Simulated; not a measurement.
# OTa, a composed functional: a self-consistent calculation at fixed positions

Program: an electronic-structure code (development build), plane waves with its own PAW datasets. The system is an isolated atom, molecule or cluster in a periodic box.

## Input

Lengths are in Å, energies in eV and positions fractional. Keys for the starting density, mixing and convergence are left out.

```yaml
crystal:
  lattice:
    - [10.177391, 0.0, 0.0]
    - [0.0, 12.044888, 0.0]
    - [0.0, 0.0, 12.788657]
  atoms:
    - { symbol: O, position: [0.856834, 0.222228, 0.322559] }
    - { symbol: Ta, position: [0.681177, 0.111911, 0.422493] }
kpoints:
  mp_grid: { grid: [1, 1, 1], shift: [0.0, 0.0, 0.0] }
magnetization:
  spin_polarized: false
scf:
  occupations: { method: fermi_dirac }
  lower_state_search: "off"
hamiltonian:
  pseudopotentials: { kind: paw }
  xc: { exchange: r2scan, correlation: pbesol }
basis:
  ecutwfc: 500
```

## Result

- Free energy: -10513.7812 eV per cell, -5256.8906 eV per atom (its zero depends on the PAW datasets)
- Energy extrapolated to zero smearing: -10513.7008 eV per cell
- Valence electrons: 19
- k-points at the start of the run: 1
- Spin: not polarised

Electrons near each atom are the smooth valence density's integral over a sphere (radii in Å: O 0.95, Ta 1.40). The spheres may overlap, only waves up to 11 Å⁻¹ are summed, and the values aren't ionic charges.

| Atom | Electrons |
|---|---|
| O 1 | 5.26 |
| Ta 2 | 10.48 |

Long-wave Fourier components of the smooth valence density, as its integral over the cell times exp(-iG·r), in electrons:

| h k l | d, Å | Re | Im |
|---|---|---|---|
| 0 0 1 | 12.789 | -13.3 | -11.3 |
| 0 1 0 | 12.045 | 10.2 | -13.9 |
| 1 0 0 | 10.177 | -0.95 | 15.5 |
| 0 1 1 | 8.768 | -17.0 | 4.15 |
| 0 1 -1 | 8.768 | 0.80 | 14.3 |
| 1 0 1 | 7.963 | 11.4 | -12.3 |
| 1 0 -1 | 7.963 | -6.67 | -9.90 |
| 1 1 0 | 7.774 | 8.44 | 7.83 |
| 1 -1 0 | 7.774 | -14.1 | 9.24 |
| 1 1 1 | 6.643 | -2.63 | -13.9 |
| 1 1 -1 | 6.643 | -7.22 | -1.78 |
| 1 -1 1 | 6.643 | 16.3 | 2.12 |
| 1 -1 -1 | 6.643 | 4.12 | -14.0 |
| 0 0 2 | 6.394 | 2.25 | 13.4 |

This state isn't known to be the ground state.
